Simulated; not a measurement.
# N6ZrRb2K, a composed functional: a self-consistent calculation at fixed positions

Program: an electronic-structure code (development build), plane waves with its own PAW datasets. The cell is a known structure type with other elements put in, then strained and with its atoms displaced. It was generated, and needn't be a real material.

## Input

Lengths are in Å, energies in eV and positions fractional. Keys for the starting density, mixing and convergence are left out.

```yaml
crystal:
  lattice:
    - [-0.043163, 4.434564, 4.368123]
    - [4.340011, -0.052871, 4.377832]
    - [4.32349, 4.427752, -0.03635]
  atoms:
    - { symbol: "N", position: [0.820007, 0.261038, 0.194192] }
    - { symbol: "N", position: [0.239461, 0.758843, 0.230247] }
    - { symbol: "N", position: [0.255891, 0.791592, 0.718374] }
    - { symbol: "N", position: [0.732444, 0.246757, 0.812434] }
    - { symbol: "N", position: [0.20759, 0.221393, 0.78175] }
    - { symbol: "N", position: [0.786439, 0.773392, 0.251338] }
    - { symbol: Zr, position: [0.972555, 0.005544, 0.997218] }
    - { symbol: Rb, position: [0.268743, 0.294115, 0.216827] }
    - { symbol: Rb, position: [0.716051, 0.792737, 0.765274] }
    - { symbol: K, position: [0.508435, 0.510123, 0.501052] }
kpoints:
  mp_grid: { grid: [4, 4, 4], shift: [0.5, 0.5, 0.5] }
magnetization:
  spin_polarized: false
scf:
  occupations: { method: fermi_dirac, width: 0.0423 }
  lower_state_search: "off"
hamiltonian:
  pseudopotentials: { kind: paw }
  xc: { exchange: r2scan, correlation: pbe }
basis:
  ecutwfc: 500
```

## Result

- Free energy: -14583.6035 eV per cell, -1458.3604 eV per atom (its zero depends on the PAW datasets)
- Energy extrapolated to zero smearing: -14583.5741 eV per cell
- Valence electrons: 69
- k-points at the start of the run: 32
- Spin: not polarised

Electrons near each atom are the smooth valence density's integral over a sphere (radii in Å: N 1.02, Zr 1.40, Rb 1.40, K 1.40). The spheres may overlap, only waves up to 11 Å⁻¹ are summed, and the values aren't ionic charges.

| Atom | Electrons |
|---|---|
| N 1 | 4.48 |
| N 2 | 4.37 |
| N 3 | 4.46 |
| N 4 | 4.62 |
| N 5 | 4.47 |
| N 6 | 4.65 |
| Zr 7 | 11.32 |
| Rb 8 | 7.53 |
| Rb 9 | 7.51 |
| K 10 | 8.20 |

Long-wave Fourier components of the smooth valence density, as its integral over the cell times exp(-iG·r), in electrons:

| h k l | d, Å | Re | Im |
|---|---|---|---|
| 0 1 0 | 5.111 | 4.49 | 0.07 |
| 1 0 0 | 5.096 | 3.33 | 1.48 |
| 0 0 1 | 5.085 | 7.63 | 0.11 |
| 1 1 1 | 5.030 | 6.30 | 2.07 |
| 1 0 1 | 4.457 | 11.2 | -0.10 |
| 1 1 0 | 4.391 | 11.5 | 0.05 |
| 0 1 1 | 4.353 | 11.4 | -0.96 |
| 0 1 -1 | 3.144 | 12.8 | -7.97 |
| 1 -1 0 | 3.136 | 13.0 | 3.84 |
| 2 1 1 | 3.112 | 13.2 | -2.23 |
| 1 0 -1 | 3.101 | 13.8 | 4.61 |
| 1 1 2 | 3.093 | 13.6 | -1.46 |
| 1 2 1 | 3.082 | 13.2 | -2.17 |
| 1 -1 1 | 2.695 | 0.13 | 1.23 |

This state isn't known to be the ground state.
